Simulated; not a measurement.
# Bi2, r2SCAN: a self-consistent calculation at fixed positions

Program: an electronic-structure code (development build), plane waves with its own PAW datasets. The cell is a known structure type with other elements put in, at an estimated volume. It was generated, and needn't be a real material.

## Input

Lengths are in Å, energies in eV and positions fractional. Keys for the starting density, mixing and convergence are left out.

```yaml
crystal:
  lattice:
    - [3.658343, 0.0, 0.0]
    - [-1.829171, 3.168224, 0.0]
    - [0.0, 0.0, 5.69934]
  atoms:
    - { symbol: Bi, position: [0.33333, 0.66667, 0.25] }
    - { symbol: Bi, position: [0.66666, 0.33333, 0.75] }
kpoints:
  mp_grid: { grid: [6, 6, 3], shift: [0.0, 0.0, 0.0] }
magnetization:
  spin_polarized: false
scf:
  occupations: { method: fermi_dirac }
  lower_state_search: "off"
hamiltonian:
  pseudopotentials: { kind: paw }
  xc: r2scan
basis:
  ecutwfc: 500
```

## Result

- Free energy: -24821.5243 eV per cell, -12410.7621 eV per atom (its zero depends on the PAW datasets)
- Energy extrapolated to zero smearing: -24821.4981 eV per cell
- Valence electrons: 30
- k-points at the start of the run: 14
- Spin: not polarised

Electrons near each atom are the smooth valence density's integral over a sphere (radii in Å: Bi 1.40). The spheres may overlap, only waves up to 11 Å⁻¹ are summed, and the values aren't ionic charges.

| Atom | Electrons |
|---|---|
| Bi 1 | 12.70 |
| Bi 2 | 12.70 |

Long-wave Fourier components of the smooth valence density, as its integral over the cell times exp(-iG·r), in electrons:

| h k l | d, Å | Re | Im |
|---|---|---|---|
| 0 1 0 | 3.168 | -8.28 | 0.00 |
| 1 0 0 | 3.168 | -8.28 | 0.00 |
| 1 -1 0 | 3.168 | -8.28 | 0.00 |
| 0 0 2 | 2.850 | -14.9 | 0.00 |
| 0 1 1 | 2.769 | 12.4 | 0.00 |
| 0 1 -1 | 2.769 | -12.4 | 0.00 |
| 1 0 1 | 2.769 | -12.4 | 0.00 |
| 1 0 -1 | 2.769 | 12.4 | 0.00 |
| 1 -1 1 | 2.769 | 12.4 | 0.00 |
| 1 -1 -1 | 2.769 | -12.4 | 0.00 |
| 0 1 2 | 2.119 | 4.85 | 0.00 |
| 0 1 -2 | 2.119 | 4.85 | 0.00 |
| 1 0 2 | 2.119 | 4.85 | 0.00 |
| 1 0 -2 | 2.119 | 4.85 | 0.00 |

This state isn't known to be the ground state.
